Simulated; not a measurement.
# YbGe2Al2, PBE: a self-consistent calculation at fixed positions

Program: an electronic-structure code (development build), plane waves with its own PAW datasets. The cell is strained, with displaced atoms. It was generated, and needn't be a real material.

## Input

Lengths are in Å, energies in eV and positions fractional. Keys for the starting density, mixing and convergence are left out.

```yaml
crystal:
  lattice:
    - [2.06108, 3.553263, -0.002419]
    - [-2.02562, 3.53279, 0.022675]
    - [-0.042449, 0.019783, 6.845255]
  atoms:
    - { symbol: Yb, position: [0.997188, 0.989899, 0.997348] }
    - { symbol: Ge, position: [0.32824, 0.40048, 0.253614] }
    - { symbol: Ge, position: [0.688222, 0.696188, 0.752181] }
    - { symbol: Al, position: [0.32516, 0.348315, 0.620503] }
    - { symbol: Al, position: [0.682231, 0.677061, 0.361954] }
kpoints:
  mp_grid: { grid: [5, 5, 3], shift: [0.5, 0.5, 0.0] }
magnetization:
  spin_polarized: false
scf:
  occupations: { method: fermi_dirac }
  lower_state_search: "off"
hamiltonian:
  pseudopotentials: { kind: paw }
  xc: pbe
basis:
  ecutwfc: 420
```

## Result

- Free energy: -23461.4936 eV per cell, -4692.2987 eV per atom (its zero depends on the PAW datasets)
- Energy extrapolated to zero smearing: -23461.4518 eV per cell
- Valence electrons: 58
- k-points at the start of the run: 38
- Spin: not polarised

Electrons near each atom are the smooth valence density's integral over a sphere (radii in Å: Yb 1.40, Ge 1.40, Al 1.40). The spheres may overlap, only waves up to 11 Å⁻¹ are summed, and the values aren't ionic charges.

| Atom | Electrons |
|---|---|
| Yb 1 | 22.15 |
| Ge 2 | 13.36 |
| Ge 3 | 13.27 |
| Al 4 | 2.23 |
| Al 5 | 2.24 |

Long-wave Fourier components of the smooth valence density, as its integral over the cell times exp(-iG·r), in electrons:

| h k l | d, Å | Re | Im |
|---|---|---|---|
| 0 0 1 | 6.845 | 18.8 | 0.21 |
| 1 0 0 | 3.555 | 8.16 | 0.80 |
| 1 1 0 | 3.543 | 7.56 | 5.09 |
| 0 1 0 | 3.525 | 4.87 | 5.04 |
| 0 0 2 | 3.422 | -3.37 | 1.33 |
| 1 0 -1 | 3.165 | 34.7 | -0.56 |
| 1 1 1 | 3.154 | 33.1 | -4.81 |
| 0 1 1 | 3.151 | 2.87 | 6.41 |
| 1 0 1 | 3.145 | -0.03 | 1.89 |
| 1 1 -1 | 3.139 | 1.37 | 6.75 |
| 0 1 -1 | 3.116 | 31.8 | -3.67 |
| 1 0 -2 | 2.475 | 21.8 | -0.35 |
| 0 1 2 | 2.472 | 24.0 | -2.11 |
| 1 1 2 | 2.469 | 21.8 | -1.39 |

This state isn't known to be the ground state.
